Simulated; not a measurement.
# O8Be6Sr2, a composed functional: a self-consistent calculation at fixed positions

Program: an electronic-structure code (development build), plane waves with its own PAW datasets. The cell is strained, with displaced atoms. It was generated, and needn't be a real material.

## Input

Lengths are in Å, energies in eV and positions fractional. Keys for the starting density, mixing and convergence are left out.

```yaml
crystal:
  lattice:
    - [4.702383, -0.001215, 0.01342]
    - [-2.352244, 4.003323, 0.046781]
    - [0.026075, 0.120008, 8.879152]
  atoms:
    - { symbol: O, position: [0.677671, 0.337917, 0.237919] }
    - { symbol: O, position: [0.349686, 0.660432, 0.757632] }
    - { symbol: Be, position: [0.021859, 0.006751, 0.999878] }
    - { symbol: Be, position: [0.006812, 0.01708, 0.508109] }
    - { symbol: O, position: [0.660609, 0.003788, 0.99916] }
    - { symbol: O, position: [0.345807, 0.346796, 0.499559] }
    - { symbol: O, position: [0.004827, 0.677032, 0.008686] }
    - { symbol: O, position: [0.660351, 0.985552, 0.49386] }
    - { symbol: O, position: [0.33015, 0.340427, 0.005089] }
    - { symbol: O, position: [0.029384, 0.681887, 0.50482] }
    - { symbol: Sr, position: [0.339464, 0.658763, 0.245682] }
    - { symbol: Sr, position: [0.64006, 0.326418, 0.748885] }
    - { symbol: Be, position: [0.330279, 0.661283, 0.571213] }
    - { symbol: Be, position: [0.322616, 0.650039, 0.931551] }
    - { symbol: Be, position: [0.653968, 0.322324, 0.078928] }
    - { symbol: Be, position: [0.660104, 0.337014, 0.435559] }
kpoints:
  mp_grid: { grid: [5, 5, 2], shift: [0.0, 0.5, 0.5] }
magnetization:
  spin_polarized: false
scf:
  occupations: { method: cold, width: 0.0322 }
  lower_state_search: "off"
hamiltonian:
  pseudopotentials: { kind: paw }
  xc: { exchange: rpbe, correlation: none }
basis:
  ecutwfc: 420
```

## Result

- Free energy: -12056.2466 eV per cell, -753.5154 eV per atom (its zero depends on the PAW datasets)
- Energy extrapolated to zero smearing: -12056.2466 eV per cell
- Valence electrons: 80
- k-points at the start of the run: 25
- Spin: not polarised

Electrons near each atom are the smooth valence density's integral over a sphere (radii in Å: O 0.95, Be 1.31, Sr 1.40). The spheres may overlap, only waves up to 11 Å⁻¹ are summed, and the values aren't ionic charges.

| Atom | Electrons |
|---|---|
| O 1 | 5.86 |
| O 2 | 5.83 |
| Be 3 | 4.73 |
| Be 4 | 4.35 |
| O 5 | 5.84 |
| O 6 | 5.93 |
| O 7 | 5.89 |
| O 8 | 5.88 |
| O 9 | 5.95 |
| O 10 | 5.87 |
| Sr 11 | 8.08 |
| Sr 12 | 8.07 |
| Be 13 | 4.65 |
| Be 14 | 4.65 |
| Be 15 | 4.99 |
| Be 16 | 3.74 |

Long-wave Fourier components of the smooth valence density, as the integral over the cell of the density times exp(-iG·r), in electrons:

| h k l | d, Å | Re | Im |
|---|---|---|---|
| 0 0 1 | 8.877 | 0.95 | -0.50 |
| 0 0 2 | 4.438 | 13.1 | -1.77 |
| 1 -1 0 | 4.055 | -10.3 | 0.84 |
| 1 0 0 | 4.053 | -13.6 | -1.40 |
| 0 1 0 | 4.002 | -11.9 | 0.63 |
| 1 0 1 | 3.713 | 0.81 | -0.82 |
| 1 -1 -1 | 3.701 | -0.56 | -1.30 |
| 0 1 1 | 3.685 | -0.28 | -0.34 |
| 1 -1 1 | 3.677 | -0.10 | 0.68 |
| 1 0 -1 | 3.661 | -0.50 | 1.61 |
| 0 1 -1 | 3.612 | -0.25 | -1.08 |
| 1 0 2 | 3.021 | 10.4 | -1.85 |
| 0 1 2 | 3.013 | 9.77 | 2.22 |
| 1 -1 -2 | 3.007 | 10.2 | -0.21 |

This state isn't known to be the ground state.
